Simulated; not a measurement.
# Rb2Fe4S6, r2SCAN: a self-consistent calculation at fixed positions

Program: an electronic-structure code (development build), plane waves with its own PAW datasets. The cell is strained, with displaced atoms. It was generated, and needn't be a real material.

## Input

Lengths are in Å, energies in eV and positions fractional. Keys for the starting density, mixing and convergence are left out.

```yaml
crystal:
  lattice:
    - [4.527072, 5.5136, -0.084064]
    - [4.707089, -5.661231, 0.20902]
    - [-0.073793, 0.141942, -5.386289]
  atoms:
    - { symbol: Rb, position: [0.663644, 0.32808, 0.749187] }
    - { symbol: Rb, position: [0.328788, 0.666564, 0.244301] }
    - { symbol: Fe, position: [0.855021, 0.855832, 0.00878] }
    - { symbol: Fe, position: [0.139983, 0.155746, 0.501178] }
    - { symbol: Fe, position: [0.143029, 0.154339, 0.99637] }
    - { symbol: Fe, position: [0.846169, 0.860061, 0.496474] }
    - { symbol: S, position: [0.107675, 0.879059, 0.749218] }
    - { symbol: S, position: [0.881013, 0.11237, 0.249561] }
    - { symbol: S, position: [0.623281, 0.838003, 0.752324] }
    - { symbol: S, position: [0.384987, 0.159891, 0.252746] }
    - { symbol: S, position: [0.83575, 0.624941, 0.262053] }
    - { symbol: S, position: [0.162417, 0.387129, 0.755625] }
kpoints:
  mp_grid: { grid: [3, 3, 4], shift: [0.5, 0.5, 0.0] }
magnetization:
  spin_polarized: false
scf:
  occupations: { method: fermi_dirac }
  lower_state_search: "off"
hamiltonian:
  pseudopotentials: { kind: paw }
  xc: r2scan
basis:
  ecutwfc: 500
```

## Result

- Free energy: -29940.8079 eV per cell, -2495.0673 eV per atom (its zero depends on the PAW datasets)
- Energy extrapolated to zero smearing: -29940.6602 eV per cell
- Valence electrons: 118
- k-points at the start of the run: 19
- Spin: not polarised

Electrons near each atom are the smooth valence density's integral over a sphere (radii in Å: Rb 1.40, Fe 1.40, S 1.32). The spheres may overlap, only waves up to 11 Å⁻¹ are summed, and the values aren't ionic charges.

| Atom | Electrons |
|---|---|
| Rb 1 | 7.45 |
| Rb 2 | 7.45 |
| Fe 3 | 16.20 |
| Fe 4 | 16.10 |
| Fe 5 | 16.02 |
| Fe 6 | 16.35 |
| S 7 | 5.41 |
| S 8 | 5.53 |
| S 9 | 5.50 |
| S 10 | 5.38 |
| S 11 | 5.46 |
| S 12 | 5.45 |

Long-wave Fourier components of the smooth valence density, as the integral over the cell of the density times exp(-iG·r), in electrons:

| h k l | d, Å | Re | Im |
|---|---|---|---|
| 0 1 0 | 7.222 | 33.7 | -1.05 |
| 1 0 0 | 7.006 | 34.4 | 1.20 |
| 1 -1 0 | 5.580 | 54.8 | 3.71 |
| 0 0 1 | 5.379 | -0.02 | -0.69 |
| 1 1 0 | 4.614 | -10.8 | 1.69 |
| 0 1 -1 | 4.430 | -4.94 | 0.92 |
| 1 0 1 | 4.293 | -2.20 | -1.33 |
| 1 0 -1 | 4.240 | 2.65 | -0.87 |
| 0 1 1 | 4.207 | 4.48 | -0.36 |
| 1 -1 1 | 3.977 | 1.98 | -1.25 |
| 1 -1 -1 | 3.776 | -2.11 | -0.14 |
| 0 2 0 | 3.611 | -21.7 | 0.99 |
| 1 1 -1 | 3.548 | -0.41 | 0.05 |
| 2 0 0 | 3.503 | -19.2 | -0.87 |

This state isn't known to be the ground state. Spin polarisation was switched off, and a magnetic state may lie much lower.
